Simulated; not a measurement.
# Ga4CaCdO8, PBE: a self-consistent calculation at fixed positions

Program: an electronic-structure code (development build), plane waves with its own PAW datasets. The cell is a known structure type with other elements put in, then strained and with its atoms displaced. It was generated, and needn't be a real material.

## Input

Lengths are in Å, energies in eV and positions fractional. Keys for the starting density, mixing and convergence are left out.

```yaml
crystal:
  lattice:
    - [-0.053584, 0.027441, 4.971869]
    - [3.949163, -4.5173, 2.418608]
    - [3.939684, 4.460776, -2.504299]
  atoms:
    - { symbol: Ga, position: [0.649639, 0.114324, 0.448941] }
    - { symbol: Ga, position: [0.276006, 0.887176, 0.554331] }
    - { symbol: Ga, position: [0.621254, 0.554726, 0.871937] }
    - { symbol: Ga, position: [0.291398, 0.466055, 0.112378] }
    - { symbol: Ca, position: [0.96298, 0.511673, 0.515068] }
    - { symbol: Cd, position: [0.988275, 0.993065, 0.00471] }
    - { symbol: O, position: [0.28379, 0.134888, 0.43746] }
    - { symbol: O, position: [0.926108, 0.876673, 0.523265] }
    - { symbol: O, position: [0.251796, 0.528883, 0.860076] }
    - { symbol: O, position: [0.960188, 0.461395, 0.133613] }
    - { symbol: O, position: [0.427601, 0.661983, 0.351855] }
    - { symbol: O, position: [0.754267, 0.338182, 0.68563] }
    - { symbol: O, position: [0.563891, 0.170732, 0.163172] }
    - { symbol: O, position: [0.567738, 0.814007, 0.808409] }
kpoints:
  mp_grid: { grid: [4, 3, 3], shift: [0.0, 0.5, 0.5] }
magnetization:
  spin_polarized: false
scf:
  occupations: { method: fermi_dirac }
  lower_state_search: "off"
hamiltonian:
  pseudopotentials: { kind: paw }
  xc: pbe
total_charge: 1
basis:
  ecutwfc: 420
```

## Result

- Free energy: -29752.9740 eV per cell, -2125.2124 eV per atom (its zero depends on the PAW datasets)
- Energy extrapolated to zero smearing: -29752.8467 eV per cell
- Valence electrons: 129
- k-points at the start of the run: 19
- Spin: not polarised

Electrons near each atom are the smooth valence density's integral over a sphere (radii in Å: Ga 1.40, Ca 1.40, Cd 1.40, O 0.95). The spheres may overlap, only waves up to 11 Å⁻¹ are summed, and the values aren't ionic charges.

| Atom | Electrons |
|---|---|
| Ga 1 | 14.10 |
| Ga 2 | 13.84 |
| Ga 3 | 13.85 |
| Ga 4 | 14.08 |
| Ca 5 | 8.64 |
| Cd 6 | 18.25 |
| O 7 | 5.71 |
| O 8 | 5.92 |
| O 9 | 5.82 |
| O 10 | 5.74 |
| O 11 | 5.71 |
| O 12 | 5.76 |
| O 13 | 5.63 |
| O 14 | 5.79 |

Long-wave Fourier components of the smooth valence density, as its integral over the cell times exp(-iG·r), in electrons:

| h k l | d, Å | Re | Im |
|---|---|---|---|
| 0 1 0 | 5.974 | 0.39 | 2.32 |
| 0 0 1 | 5.892 | 0.32 | 1.19 |
| 0 1 -1 | 4.502 | -2.34 | 2.23 |
| 1 0 0 | 4.372 | -0.71 | -1.45 |
| 1 1 -1 | 4.332 | -5.95 | -0.59 |
| 1 0 -1 | 4.247 | 17.4 | 0.90 |
| 1 1 0 | 4.165 | 18.0 | 4.32 |
| 0 1 1 | 3.943 | -27.6 | -3.68 |
| 1 -1 0 | 3.115 | -0.56 | 2.64 |
| 1 1 -2 | 3.064 | 0.36 | 6.17 |
| 1 0 1 | 3.060 | -2.14 | -1.49 |
| 1 2 -1 | 3.055 | -2.91 | -1.72 |
| 0 2 0 | 2.987 | 34.6 | -1.60 |
| 1 -1 -1 | 2.966 | 26.3 | 10.8 |

This state isn't known to be the ground state.
